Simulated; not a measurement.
# NPr, ωPBEh: a self-consistent calculation at fixed positions

Program: an electronic-structure code (development build), plane waves with its own PAW datasets. The cell is a known structure type with other elements put in, at an estimated volume. It was generated, and needn't be a real material.

## Input

Lengths are in Å, energies in eV and positions fractional. Keys for the starting density, mixing and convergence are left out.

```yaml
crystal:
  lattice:
    - [0.0, 2.680874, 2.680874]
    - [2.680874, 0.0, 2.680874]
    - [2.680874, 2.680874, 0.0]
  atoms:
    - { symbol: "N", position: [0.5, 0.5, 0.5] }
    - { symbol: Pr, position: [0.0, 0.0, 0.0] }
kpoints:
  mp_grid: { grid: [4, 4, 4], shift: [0, 0, 0] }
magnetization:
  spin_polarized: false
scf:
  occupations: { method: fermi_dirac, width: 0.0806 }
hamiltonian:
  pseudopotentials: { kind: paw }
  xc: wpbeh
basis:
  ecutwfc: 420
```

## Result

The hybrid ran on the mesh above. Its free energy and density were then corrected to a 6×6×6 mesh, by adding the change that a PBE run showed between the two meshes.

- Free energy: -7317.8342 eV per cell, -3658.9171 eV per atom (its zero depends on the PAW datasets)
- Valence electrons: 18
- k-points at the start of the run: 8
- Spin: not polarised

Electrons near each atom are the smooth valence density's integral over a sphere (radii in Å: N 1.02, Pr 1.40). The spheres may overlap, only waves up to 11 Å⁻¹ are summed, and the values aren't ionic charges.

| Atom | Electrons |
|---|---|
| N 1 | 4.70 |
| Pr 2 | 10.29 |

Long-wave Fourier components of the smooth valence density, as its integral over the cell times exp(-iG·r), in electrons:

| h k l | d, Å | Re | Im |
|---|---|---|---|
| 0 0 1 | 3.096 | 2.20 | 0.00 |
| 0 1 0 | 3.096 | 2.20 | 0.00 |
| 1 0 0 | 3.096 | 2.20 | 0.00 |
| 1 1 1 | 3.096 | 2.20 | 0.00 |
| 0 1 1 | 2.681 | 7.86 | 0.00 |
| 1 0 1 | 2.681 | 7.86 | 0.00 |
| 1 1 0 | 2.681 | 7.86 | 0.00 |
| 0 1 -1 | 1.896 | 3.79 | 0.00 |
| 1 0 -1 | 1.896 | 3.79 | 0.00 |
| 1 1 2 | 1.896 | 3.79 | 0.00 |
| 1 2 1 | 1.896 | 3.79 | 0.00 |
| 1 -1 0 | 1.896 | 3.79 | 0.00 |
| 2 1 1 | 1.896 | 3.79 | 0.00 |
| 0 1 2 | 1.617 | -0.20 | 0.00 |

A later search on this cell and these settings reached a state 102 meV per atom lower, so the state above isn't the ground state.
